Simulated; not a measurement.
# I2Ho2K4, PBE: a self-consistent calculation at fixed positions

Program: an electronic-structure code (development build), plane waves with its own PAW datasets. The cell is a known structure type with other elements put in, at an estimated volume. It was generated, and needn't be a real material.

## Input

Lengths are in Å, energies in eV and positions fractional. Keys for the starting density, mixing and convergence are left out.

```yaml
crystal:
  lattice:
    - [5.32611307, 4.02438004, 0.0]
    - [5.32611307, -4.02438004, 0.0]
    - [0.0, 0.0, -6.71328664]
  atoms:
    - { symbol: I, position: [0.5, 0.5, 0.0] }
    - { symbol: I, position: [0.5, 0.5, 0.5] }
    - { symbol: Ho, position: [0.25211, 0.74789, 0.75] }
    - { symbol: Ho, position: [0.74789, 0.25211, 0.25] }
    - { symbol: K, position: [0.68271, 0.97299, 0.75] }
    - { symbol: K, position: [0.31729, 0.02701, 0.25] }
    - { symbol: K, position: [0.97299, 0.68271, 0.25] }
    - { symbol: K, position: [0.02701, 0.31729, 0.75] }
kpoints:
  mp_grid: { grid: [3, 3, 3], shift: [0.0, 0.0, 0.0] }
magnetization:
  spin_polarized: true
scf:
  occupations: { method: fermi_dirac }
hamiltonian:
  pseudopotentials: { kind: paw }
  xc: pbe
basis:
  ecutwfc: 420
```

## Result

- Free energy: -43813.6424 eV per cell, -5476.7053 eV per atom (its zero depends on the PAW datasets)
- Energy extrapolated to zero smearing: -43813.4726 eV per cell
- Valence electrons: 112
- k-points at the start of the run: 14 (the crystal's symmetry wasn't imposed)
- Spin: collinear
- Total spin moment of the cell: about 0.0 μB

Electrons near each atom are the smooth valence density's integral over a sphere (radii in Å: I 1.40, Ho 1.40, K 1.40). The spheres may overlap, only waves up to 11 Å⁻¹ are summed, and the values aren't ionic charges. The spin moments are the program's own, from other spheres that don't overlap.

| Atom | Electrons | Spin moment, μB |
|---|---|---|
| I 1 | 15.38 | 0.00 |
| I 2 | 15.38 | 0.00 |
| Ho 3 | 19.18 | -3.32 |
| Ho 4 | 19.18 | 3.32 |
| K 5 | 7.87 | -0.01 |
| K 6 | 7.87 | 0.01 |
| K 7 | 7.87 | 0.01 |
| K 8 | 7.87 | -0.01 |

Long-wave Fourier components of the smooth valence density, as its integral over the cell times exp(-iG·r), in electrons:

| h k l | d, Å | Re | Im |
|---|---|---|---|
| 0 1 0 | 6.422 | -21.5 | 0.00 |
| 1 0 0 | 6.422 | -21.5 | 0.00 |
| 1 1 0 | 5.326 | 47.8 | 0.00 |
| 0 1 1 | 4.641 | -24.0 | 0.00 |
| 0 1 -1 | 4.641 | 24.0 | 0.00 |
| 1 0 1 | 4.641 | 24.0 | 0.00 |
| 1 0 -1 | 4.641 | -24.0 | 0.00 |
| 1 -1 0 | 4.024 | -13.2 | 0.00 |
| 1 -1 1 | 3.452 | -22.7 | 0.00 |
| 1 -1 -1 | 3.452 | 22.7 | 0.00 |
| 0 0 2 | 3.357 | -28.9 | 0.00 |
| 1 2 0 | 3.249 | -35.3 | 0.00 |
| 2 1 0 | 3.249 | -35.3 | 0.00 |
| 0 2 0 | 3.211 | -3.77 | 0.00 |

This state isn't known to be the ground state. An open f shell has many self-consistent states, and a run often ends in a higher one.
